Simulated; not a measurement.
# Cu2K2Li4O4, r2SCAN: a self-consistent calculation at fixed positions

Program: an electronic-structure code (development build), plane waves with its own PAW datasets. The cell is a known structure type with other elements put in, at an estimated volume. It was generated, and needn't be a real material.

## Input

Lengths are in Å, energies in eV and positions fractional. Keys for the starting density, mixing and convergence are left out.

```yaml
crystal:
  lattice:
    - [0.0, 4.00739688, 0.0]
    - [4.00739688, 0.0, 0.0]
    - [4.00739688, 4.00739688, -10.08656341]
  atoms:
    - { symbol: Cu, position: [0.0, 0.0, 0.0] }
    - { symbol: Cu, position: [0.0, 0.0, 0.5] }
    - { symbol: K, position: [0.581, 0.581, 0.419] }
    - { symbol: K, position: [0.581, 0.581, 0.919] }
    - { symbol: Li, position: [0.266, 0.766, 0.234] }
    - { symbol: Li, position: [0.266, 0.766, 0.734] }
    - { symbol: Li, position: [0.766, 0.266, 0.234] }
    - { symbol: Li, position: [0.766, 0.266, 0.734] }
    - { symbol: O, position: [0.833, 0.833, 0.167] }
    - { symbol: O, position: [0.833, 0.833, 0.667] }
    - { symbol: O, position: [0.159, 0.159, 0.341] }
    - { symbol: O, position: [0.159, 0.159, 0.841] }
kpoints:
  mp_grid: { grid: [5, 5, 2], shift: [0.5, 0.5, 0.0] }
magnetization:
  spin_polarized: true
scf:
  occupations: { method: gaussian, width: 0.0347 }
hamiltonian:
  pseudopotentials: { kind: paw }
  xc: r2scan
basis:
  ecutwfc: 500
```

## Result

- Free energy: -19447.1037 eV per cell, -1620.5920 eV per atom (its zero depends on the PAW datasets)
- Energy extrapolated to zero smearing: -19447.1037 eV per cell
- Valence electrons: 92
- k-points at the start of the run: 18
- Spin: collinear, with every site's spin moment under 0.01 μB

Electrons near each atom are the smooth valence density's integral over a sphere (radii in Å: Cu 1.40, K 1.40, Li 1.40, O 0.95). The spheres may overlap, only waves up to 11 Å⁻¹ are summed, and the values aren't ionic charges.

| Atom | Electrons |
|---|---|
| Cu 1 | 20.38 |
| Cu 2 | 20.38 |
| K 3 | 7.96 |
| K 4 | 7.96 |
| Li 5 | 2.88 |
| Li 6 | 2.88 |
| Li 7 | 2.88 |
| Li 8 | 2.88 |
| O 9 | 5.79 |
| O 10 | 5.79 |
| O 11 | 5.84 |
| O 12 | 5.84 |

Long-wave Fourier components of the smooth valence density, as its integral over the cell times exp(-iG·r), in electrons:

| h k l | d, Å | Re | Im |
|---|---|---|---|
| 0 0 2 | 5.043 | 21.9 | 10.6 |
| 0 1 0 | 3.724 | 31.9 | 6.13 |
| 0 1 2 | 3.724 | 31.9 | -6.13 |
| 1 0 0 | 3.724 | 31.9 | 6.13 |
| 1 0 2 | 3.724 | 31.9 | -6.13 |
| 1 1 2 | 2.834 | 48.2 | 0.00 |
| 1 -1 0 | 2.834 | 48.2 | 0.00 |
| 0 1 4 | 2.576 | 10.4 | -7.40 |
| 0 1 -2 | 2.576 | 10.4 | 7.40 |
| 1 0 4 | 2.576 | 10.4 | -7.40 |
| 1 0 -2 | 2.576 | 10.4 | 7.40 |
| 0 0 4 | 2.522 | 20.4 | 11.2 |
| 1 1 0 | 2.470 | 29.9 | -8.73 |
| 1 1 4 | 2.470 | 29.9 | 8.73 |

This state isn't known to be the ground state.
